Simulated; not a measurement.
# Au4Mg4, r2SCAN: a self-consistent calculation at fixed positions

Program: an electronic-structure code (development build), plane waves with its own PAW datasets. The cell is strained, with displaced atoms. It was generated, and needn't be a real material.

## Input

Lengths are in Å, energies in eV and positions fractional. Keys for the starting density, mixing and convergence are left out.

```yaml
crystal:
  lattice:
    - [3.328438, 0.003574, -3.279136]
    - [-0.016708, 6.778263, -0.023855]
    - [3.266234, -0.020282, 3.216932]
  atoms:
    - { symbol: Au, position: [0.019666, 0.025557, 0.975969] }
    - { symbol: Au, position: [0.946164, 0.531462, 0.974513] }
    - { symbol: Au, position: [0.474338, 0.060106, 0.500229] }
    - { symbol: Au, position: [0.545678, 0.496926, 0.494028] }
    - { symbol: Mg, position: [0.005304, 0.202247, 0.45764] }
    - { symbol: Mg, position: [0.051969, 0.708215, 0.516144] }
    - { symbol: Mg, position: [0.488, 0.244202, 0.998231] }
    - { symbol: Mg, position: [0.500413, 0.769496, 0.970348] }
kpoints:
  mp_grid: { grid: [4, 3, 4], shift: [0.5, 0.0, 0.0] }
magnetization:
  spin_polarized: false
scf:
  occupations: { method: fermi_dirac, width: 0.0136 }
  lower_state_search: "off"
hamiltonian:
  pseudopotentials: { kind: paw }
  xc: r2scan
basis:
  ecutwfc: 500
```

## Result

- Free energy: -60363.1800 eV per cell, -7545.3975 eV per atom (its zero depends on the PAW datasets)
- Energy extrapolated to zero smearing: -60363.1791 eV per cell
- Valence electrons: 116
- k-points at the start of the run: 24
- Spin: not polarised

Electrons near each atom are the smooth valence density's integral over a sphere (radii in Å: Au 1.40, Mg 1.40). The spheres may overlap, only waves up to 11 Å⁻¹ are summed, and the values aren't ionic charges.

| Atom | Electrons |
|---|---|
| Au 1 | 17.96 |
| Au 2 | 17.94 |
| Au 3 | 18.02 |
| Au 4 | 17.91 |
| Mg 5 | 9.31 |
| Mg 6 | 9.09 |
| Mg 7 | 9.15 |
| Mg 8 | 8.97 |

Long-wave Fourier components of the smooth valence density, as its integral over the cell times exp(-iG·r), in electrons:

| h k l | d, Å | Re | Im |
|---|---|---|---|
| 0 1 0 | 6.778 | 0.67 | -6.02 |
| 1 0 0 | 4.672 | -0.58 | 1.52 |
| 0 0 1 | 4.584 | -0.16 | 4.48 |
| 1 1 0 | 3.849 | 0.10 | -6.34 |
| 1 -1 0 | 3.844 | 0.90 | -17.3 |
| 0 1 -1 | 3.812 | 6.31 | 5.67 |
| 0 1 1 | 3.782 | -2.08 | 5.18 |
| 0 2 0 | 3.389 | 19.3 | -24.4 |
| 1 0 1 | 3.297 | 20.2 | 4.71 |
| 1 0 -1 | 3.248 | 20.1 | 1.59 |
| 1 -1 1 | 2.971 | 3.53 | 1.75 |
| 1 1 1 | 2.959 | -4.74 | -5.75 |
| 1 1 -1 | 2.937 | -3.40 | -3.26 |
| 1 -1 -1 | 2.921 | -0.28 | 4.62 |

This state isn't known to be the ground state.
